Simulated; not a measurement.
# P2Ir2Ba, HSE06: a self-consistent calculation at fixed positions

Program: an electronic-structure code (development build), plane waves with its own PAW datasets. The cell is strained, with displaced atoms. It was generated, and needn't be a real material.

## Input

Lengths are in Å, energies in eV and positions fractional. Keys for the starting density, mixing and convergence are left out.

```yaml
crystal:
  lattice:
    - [-0.022773, 3.922647, 0.030673]
    - [3.792972, -0.022773, 0.005707]
    - [1.876008, 1.901075, -6.218409]
  atoms:
    - { symbol: P, position: [0.355571, 0.378836, 0.252223] }
    - { symbol: P, position: [0.665402, 0.677527, 0.683785] }
    - { symbol: Ir, position: [0.703765, 0.256788, 0.507085], spin: 1.0 }
    - { symbol: Ir, position: [0.276408, 0.722459, 0.504352], spin: 1.0 }
    - { symbol: Ba, position: [0.027795, 0.964349, 0.004201] }
kpoints:
  mp_grid: { grid: [3, 3, 2], shift: [0, 0, 0] }
magnetization:
  spin_polarized: true
scf:
  occupations: { method: fermi_dirac, width: 0.0497 }
hamiltonian:
  pseudopotentials: { kind: paw }
  xc: hse06
basis:
  ecutwfc: 420
```

## Result

The hybrid ran on the mesh above. Its free energy and density were then corrected to a 5×5×3 mesh, by adding the change that a PBE run showed between the two meshes.

- Free energy: -31343.6391 eV per cell, -6268.7278 eV per atom (its zero depends on the PAW datasets)
- Valence electrons: 54
- k-points at the start of the run: 10
- Spin: collinear
- Total spin moment of the cell: about 0.1 μB

Electrons near each atom are the smooth valence density's integral over a sphere (radii in Å: P 1.39, Ir 1.40, Ba 1.40). The spheres may overlap, only waves up to 11 Å⁻¹ are summed, and the values aren't ionic charges. The spin moments are the program's own, from other spheres that don't overlap.

| Atom | Electrons | Spin moment, μB |
|---|---|---|
| P 1 | 4.84 | 0.01 |
| P 2 | 5.81 | 0.01 |
| Ir 3 | 16.60 | 0.01 |
| Ir 4 | 16.55 | 0.01 |
| Ba 5 | 7.45 | 0.00 |

Long-wave Fourier components of the smooth valence density, as its integral over the cell times exp(-iG·r), in electrons:

| h k l | d, Å | Re | Im |
|---|---|---|---|
| 0 0 1 | 6.236 | -23.9 | 0.56 |
| 1 0 0 | 3.758 | -3.62 | -1.00 |
| 1 0 1 | 3.725 | 6.36 | -1.32 |
| 0 1 0 | 3.632 | -0.92 | 1.39 |
| 0 1 1 | 3.626 | 3.94 | 0.93 |
| 0 0 2 | 3.118 | 20.8 | -3.12 |
| 1 0 -1 | 2.876 | 10.4 | -0.79 |
| 1 0 2 | 2.831 | 1.37 | 0.22 |
| 0 1 -1 | 2.806 | 7.18 | -0.07 |
| 0 1 2 | 2.798 | 3.02 | 1.09 |
| 1 -1 0 | 2.743 | -11.7 | -0.68 |
| 1 1 1 | 2.711 | -12.2 | -1.69 |
| 1 -1 -1 | 2.519 | 17.0 | -0.33 |
| 1 -1 1 | 2.503 | 17.1 | -1.64 |

This state isn't known to be the ground state.
